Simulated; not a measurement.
# Ni2Se2, PBE: a self-consistent calculation at fixed positions

Program: an electronic-structure code (development build), plane waves with its own PAW datasets. The cell is a known structure type with other elements put in, at an estimated volume. It was generated, and needn't be a real material.

## Input

Lengths are in Å, energies in eV and positions fractional. Keys for the starting density, mixing and convergence are left out.

```yaml
crystal:
  lattice:
    - [0.0, 5.81138, 5.81138]
    - [2.90569, 0.0, 2.90569]
    - [2.90569, 2.90569, 0.0]
  atoms:
    - { symbol: Ni, position: [0.0, 0.0, 0.0], spin: 1.86, spin_axis: [0.0, 0.0, 1.0] }
    - { symbol: Se, position: [0.125, 0.25, 0.25] }
    - { symbol: Ni, position: [0.5, 0.0, 0.0], spin: 1.86, spin_axis: [0.98235, 0.0, 0.18703] }
    - { symbol: Se, position: [0.625, 0.25, 0.25] }
kpoints:
  mp_grid: { grid: [3, 5, 5], shift: [0.0, 0.5, 0.5] }
magnetization:
  noncollinear: true
  spin_orbit: false
scf:
  occupations: { method: fermi_dirac }
hamiltonian:
  pseudopotentials: { kind: paw }
  xc: pbe
basis:
  ecutwfc: 420
```

## Result

The moments were held by a constraint that the input above leaves out: spin_locking {"lock_directions": true}.

- Free energy: -22617.4335 eV per cell, -5654.3584 eV per atom (its zero depends on the PAW datasets)
- Energy extrapolated to zero smearing: -22617.3353 eV per cell
- Valence electrons: 68
- k-points at the start of the run: 24
- Spin: spinor wavefunctions
- Total spin moment of the cell: about (0.3, 0.0, 0.3) μB

Electrons near each atom are the smooth valence density's integral over a sphere (radii in Å: Ni 1.38, Se 1.40). The spheres may overlap, only waves up to 11 Å⁻¹ are summed, and the values aren't ionic charges. The spin moments are the program's own, under a smooth weight round each atom that overlaps its neighbours', so an atom can show some of a neighbour's spin and they needn't add up to the total.

| Atom | Electrons | Spin moment (x, y, z), μB |
|---|---|---|
| Ni 1 | 17.21 | 0.00, 0.00, 0.21 |
| Se 2 | 14.85 | 0.01, 0.00, 0.02 |
| Ni 3 | 17.21 | 0.21, 0.00, 0.04 |
| Se 4 | 14.85 | 0.02, 0.00, 0.01 |

Long-wave Fourier components of the smooth valence density, as the integral over the cell of the density times exp(-iG·r), in electrons:

| h k l | d, Å | Re | Im |
|---|---|---|---|
| 0 0 1 | 3.355 | 28.4 | -23.1 |
| 0 1 0 | 3.355 | 28.4 | -23.1 |
| 2 0 0 | 3.355 | 28.4 | -23.1 |
| 2 1 1 | 3.355 | 28.4 | 23.2 |
| 0 1 1 | 2.906 | 5.48 | 0.00 |
| 2 0 1 | 2.906 | 5.49 | 0.00 |
| 2 1 0 | 2.906 | 5.49 | 0.00 |
| 0 1 -1 | 2.055 | 37.4 | 0.00 |
| 2 0 -1 | 2.055 | 37.4 | 0.00 |
| 2 1 2 | 2.055 | 37.4 | 0.00 |
| 2 -1 0 | 2.055 | 37.4 | 0.00 |
| 2 2 1 | 2.055 | 37.4 | 0.00 |
| 4 1 1 | 2.055 | 37.4 | 0.00 |
| 0 1 2 | 1.752 | 18.6 | 13.5 |
